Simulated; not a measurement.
# Cu2Ir4S8, PBE: a self-consistent calculation at fixed positions

Program: an electronic-structure code (development build), plane waves with its own PAW datasets. The cell is strained, with displaced atoms. It was generated, and needn't be a real material.

## Input

Lengths are in Å, energies in eV and positions fractional. Keys for the starting density, mixing and convergence are left out.

```yaml
crystal:
  lattice:
    - [-0.09266, 7.036342, -0.035945]
    - [6.971507, -0.09266, 0.017208]
    - [3.426857, 3.49809, -5.017853]
  atoms:
    - { symbol: Cu, position: [0.995128, 0.00776, 0.992477] }
    - { symbol: Cu, position: [0.744345, 0.240931, 0.51431] }
    - { symbol: Ir, position: [0.874398, 0.627545, 0.75218] }
    - { symbol: Ir, position: [0.372022, 0.614041, 0.250815] }
    - { symbol: Ir, position: [0.38028, 0.6227, 0.757638] }
    - { symbol: Ir, position: [0.382256, 0.130419, 0.238323] }
    - { symbol: S, position: [0.625963, 0.389695, 0.224968] }
    - { symbol: S, position: [0.139048, 0.405631, 0.725395] }
    - { symbol: S, position: [0.156554, 0.386865, 0.217235] }
    - { symbol: S, position: [0.136001, 0.874877, 0.716952] }
    - { symbol: S, position: [0.121081, 0.854361, 0.280674] }
    - { symbol: S, position: [0.604102, 0.365321, 0.791999] }
    - { symbol: S, position: [0.598255, 0.866787, 0.275173] }
    - { symbol: S, position: [0.607375, 0.85667, 0.772418] }
kpoints:
  mp_grid: { grid: [3, 3, 4], shift: [0.5, 0.5, 0.5] }
magnetization:
  spin_polarized: false
scf:
  occupations: { method: fermi_dirac }
  lower_state_search: "off"
hamiltonian:
  pseudopotentials: { kind: paw }
  xc: pbe
basis:
  ecutwfc: 420
```

## Result

- Free energy: -68213.0186 eV per cell, -4872.3585 eV per atom (its zero depends on the PAW datasets)
- Energy extrapolated to zero smearing: -68212.8888 eV per cell
- Valence electrons: 154
- k-points at the start of the run: 18
- Spin: not polarised

Electrons near each atom are the smooth valence density's integral over a sphere (radii in Å: Cu 1.40, Ir 1.40, S 1.32). The spheres may overlap, only waves up to 11 Å⁻¹ are summed, and the values aren't ionic charges.

| Atom | Electrons |
|---|---|
| Cu 1 | 18.68 |
| Cu 2 | 18.74 |
| Ir 3 | 16.18 |
| Ir 4 | 16.15 |
| Ir 5 | 16.20 |
| Ir 6 | 16.25 |
| S 7 | 5.53 |
| S 8 | 5.51 |
| S 9 | 5.61 |
| S 10 | 5.52 |
| S 11 | 5.47 |
| S 12 | 5.64 |
| S 13 | 5.49 |
| S 14 | 5.57 |

Long-wave Fourier components of the smooth valence density, as its integral over the cell times exp(-iG·r), in electrons:

| h k l | d, Å | Re | Im |
|---|---|---|---|
| 1 0 1 | 5.785 | -7.53 | 5.64 |
| 0 1 0 | 5.734 | -4.99 | 3.18 |
| 1 0 0 | 5.729 | -6.71 | -4.28 |
| 0 1 1 | 5.708 | -5.92 | -4.79 |
| 1 -1 0 | 5.018 | 0.93 | 1.66 |
| 0 0 1 | 5.008 | 2.07 | 2.29 |
| 1 1 1 | 4.887 | 1.41 | 0.46 |
| 1 -1 1 | 3.564 | 31.2 | -0.19 |
| 1 -1 -1 | 3.526 | 31.5 | 1.06 |
| 2 0 1 | 3.517 | 31.1 | 3.38 |
| 1 1 2 | 3.504 | 31.4 | 0.63 |
| 1 1 0 | 3.491 | 31.1 | 3.91 |
| 0 2 1 | 3.485 | 31.1 | -2.33 |
| 2 -1 1 | 3.036 | 30.6 | 30.9 |

This state isn't known to be the ground state.
